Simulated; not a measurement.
# Ca10Si6, PBE: a self-consistent calculation at fixed positions

Program: an electronic-structure code (development build), plane waves with its own PAW datasets. The cell is strained, with displaced atoms. It was generated, and needn't be a real material.

## Input

Lengths are in Å, energies in eV and positions fractional. Keys for the starting density, mixing and convergence are left out.

```yaml
crystal:
  lattice:
    - [0.127114, 7.705921, -0.12037]
    - [7.828089, 0.127114, 0.14942]
    - [3.832714, 4.033237, -6.900009]
  atoms:
    - { symbol: Ca, position: [0.81162, 0.323369, 0.72538] }
    - { symbol: Ca, position: [0.323178, 0.461964, 0.713888] }
    - { symbol: Ca, position: [0.458414, 0.962925, 0.720051] }
    - { symbol: Ca, position: [0.963749, 0.815708, 0.724172] }
    - { symbol: Ca, position: [0.676918, 0.539619, 0.285538] }
    - { symbol: Ca, position: [0.176742, 0.672673, 0.285635] }
    - { symbol: Ca, position: [0.043123, 0.181266, 0.282575] }
    - { symbol: Ca, position: [0.538638, 0.043122, 0.281276] }
    - { symbol: Si, position: [0.883627, 0.388165, 0.00277] }
    - { symbol: Si, position: [0.392218, 0.11903, 0.998682] }
    - { symbol: Si, position: [0.10928, 0.608079, 0.002784] }
    - { symbol: Si, position: [0.614152, 0.89008, 0.997542] }
    - { symbol: Si, position: [0.241974, 0.246445, 0.499874] }
    - { symbol: Si, position: [0.744206, 0.751066, 0.502321] }
    - { symbol: Ca, position: [0.998811, 0.001762, 0.996242] }
    - { symbol: Ca, position: [0.50164, 0.501337, 0.99842] }
kpoints:
  mp_grid: { grid: [3, 3, 3], shift: [0.0, 0.5, 0.0] }
magnetization:
  spin_polarized: false
scf:
  occupations: { method: fermi_dirac }
  lower_state_search: "off"
hamiltonian:
  pseudopotentials: { kind: paw }
  xc: pbe
basis:
  ecutwfc: 420
```

## Result

- Free energy: -21990.8517 eV per cell, -1374.4282 eV per atom (its zero depends on the PAW datasets)
- Energy extrapolated to zero smearing: -21990.7573 eV per cell
- Valence electrons: 124
- k-points at the start of the run: 14
- Spin: not polarised

Electrons near each atom are the smooth valence density's integral over a sphere (radii in Å: Ca 1.40, Si 1.40). The spheres may overlap, only waves up to 11 Å⁻¹ are summed, and the values aren't ionic charges.

| Atom | Electrons |
|---|---|
| Ca 1 | 8.49 |
| Ca 2 | 8.47 |
| Ca 3 | 8.46 |
| Ca 4 | 8.47 |
| Ca 5 | 8.47 |
| Ca 6 | 8.45 |
| Ca 7 | 8.46 |
| Ca 8 | 8.47 |
| Si 9 | 3.32 |
| Si 10 | 3.34 |
| Si 11 | 3.32 |
| Si 12 | 3.33 |
| Si 13 | 3.08 |
| Si 14 | 3.07 |
| Ca 15 | 8.47 |
| Ca 16 | 8.49 |

Long-wave Fourier components of the smooth valence density, as its integral over the cell times exp(-iG·r), in electrons:

| h k l | d, Å | Re | Im |
|---|---|---|---|
| 0 1 0 | 6.928 | -0.87 | -0.50 |
| 0 0 1 | 6.908 | 10.4 | 0.49 |
| 1 0 1 | 6.823 | 0.02 | 0.68 |
| 0 1 1 | 6.689 | -0.12 | 0.01 |
| 1 0 0 | 6.632 | -0.56 | 0.12 |
| 1 1 1 | 5.581 | 3.97 | 1.18 |
| 1 -1 0 | 5.396 | 3.71 | -0.82 |
| 1 -1 1 | 4.363 | 7.04 | -0.32 |
| 1 1 0 | 4.352 | 6.04 | 0.31 |
| 1 1 2 | 4.331 | 6.84 | 0.18 |
| 1 -1 -1 | 4.150 | 5.21 | -0.08 |
| 0 1 -1 | 4.041 | 0.92 | -0.51 |
| 1 0 2 | 4.012 | -0.61 | 1.00 |
| 0 2 1 | 3.910 | -16.5 | 0.51 |

This state isn't known to be the ground state.
